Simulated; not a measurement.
# Tl4Be2O7, r2SCAN: a self-consistent calculation at fixed positions

Program: an electronic-structure code (development build), plane waves with its own PAW datasets. The cell is a known structure type with other elements put in, then strained and with its atoms displaced. It was generated, and needn't be a real material.

## Input

Lengths are in Å, energies in eV and positions fractional. Keys for the starting density, mixing and convergence are left out.

```yaml
crystal:
  lattice:
    - [3.252811, 5.302057, 0.097976]
    - [-2.82267, 5.053715, 0.027409]
    - [0.091877, 0.094251, 7.305093]
  atoms:
    - { symbol: Tl, position: [0.318595, 0.354932, 0.586165] }
    - { symbol: Tl, position: [0.646098, 0.699318, 0.413741] }
    - { symbol: Tl, position: [0.311196, 0.344643, 0.084815] }
    - { symbol: Tl, position: [0.651082, 0.684468, 0.914338] }
    - { symbol: Be, position: [0.002759, 0.96996, 0.287117] }
    - { symbol: Be, position: [0.004257, 0.996023, 0.720477] }
    - { symbol: O, position: [0.002613, 0.980292, 0.499414] }
    - { symbol: O, position: [0.152269, 0.68013, 0.794536] }
    - { symbol: O, position: [0.143367, 0.144764, 0.805136] }
    - { symbol: O, position: [0.693161, 0.149132, 0.807429] }
    - { symbol: O, position: [0.857576, 0.308109, 0.219264] }
    - { symbol: O, position: [0.302741, 0.856478, 0.195571] }
    - { symbol: O, position: [0.870453, 0.832308, 0.177228] }
kpoints:
  mp_grid: { grid: [4, 4, 3], shift: [0.5, 0.0, 0.0] }
magnetization:
  spin_polarized: false
scf:
  occupations: { method: fermi_dirac }
  lower_state_search: "off"
hamiltonian:
  pseudopotentials: { kind: paw }
  xc: r2scan
basis:
  ecutwfc: 500
```

## Result

- Free energy: -49990.8792 eV per cell, -3845.4522 eV per atom (its zero depends on the PAW datasets)
- Energy extrapolated to zero smearing: -49990.6238 eV per cell
- Valence electrons: 98
- k-points at the start of the run: 24
- Spin: not polarised

Electrons near each atom are the smooth valence density's integral over a sphere (radii in Å: Tl 1.40, Be 1.31, O 0.95). The spheres may overlap, only waves up to 11 Å⁻¹ are summed, and the values aren't ionic charges.

| Atom | Electrons |
|---|---|
| Tl 1 | 11.09 |
| Tl 2 | 11.06 |
| Tl 3 | 10.97 |
| Tl 4 | 10.98 |
| Be 5 | 4.01 |
| Be 6 | 3.92 |
| O 7 | 5.65 |
| O 8 | 5.52 |
| O 9 | 5.49 |
| O 10 | 5.41 |
| O 11 | 5.41 |
| O 12 | 5.45 |
| O 13 | 5.50 |

Long-wave Fourier components of the smooth valence density, as its integral over the cell times exp(-iG·r), in electrons:

| h k l | d, Å | Re | Im |
|---|---|---|---|
| 0 0 1 | 7.302 | 4.93 | 0.14 |
| 1 0 0 | 5.423 | -2.06 | -3.07 |
| 1 1 0 | 5.164 | -4.60 | 1.04 |
| 0 1 0 | 5.049 | -2.45 | 3.56 |
| 1 0 1 | 4.423 | 3.92 | -0.66 |
| 1 0 -1 | 4.287 | -8.31 | 0.74 |
| 1 1 1 | 4.264 | -11.7 | 0.47 |
| 1 1 -1 | 4.170 | 3.86 | -1.12 |
| 0 1 -1 | 4.167 | -9.10 | 0.04 |
| 0 1 1 | 4.138 | 4.07 | -0.81 |
| 0 0 2 | 3.651 | -4.05 | 0.32 |
| 2 1 0 | 3.104 | 25.8 | 3.11 |
| 1 0 2 | 3.075 | -28.3 | -2.97 |
| 1 -1 0 | 3.029 | 24.1 | 5.25 |

This state isn't known to be the ground state.
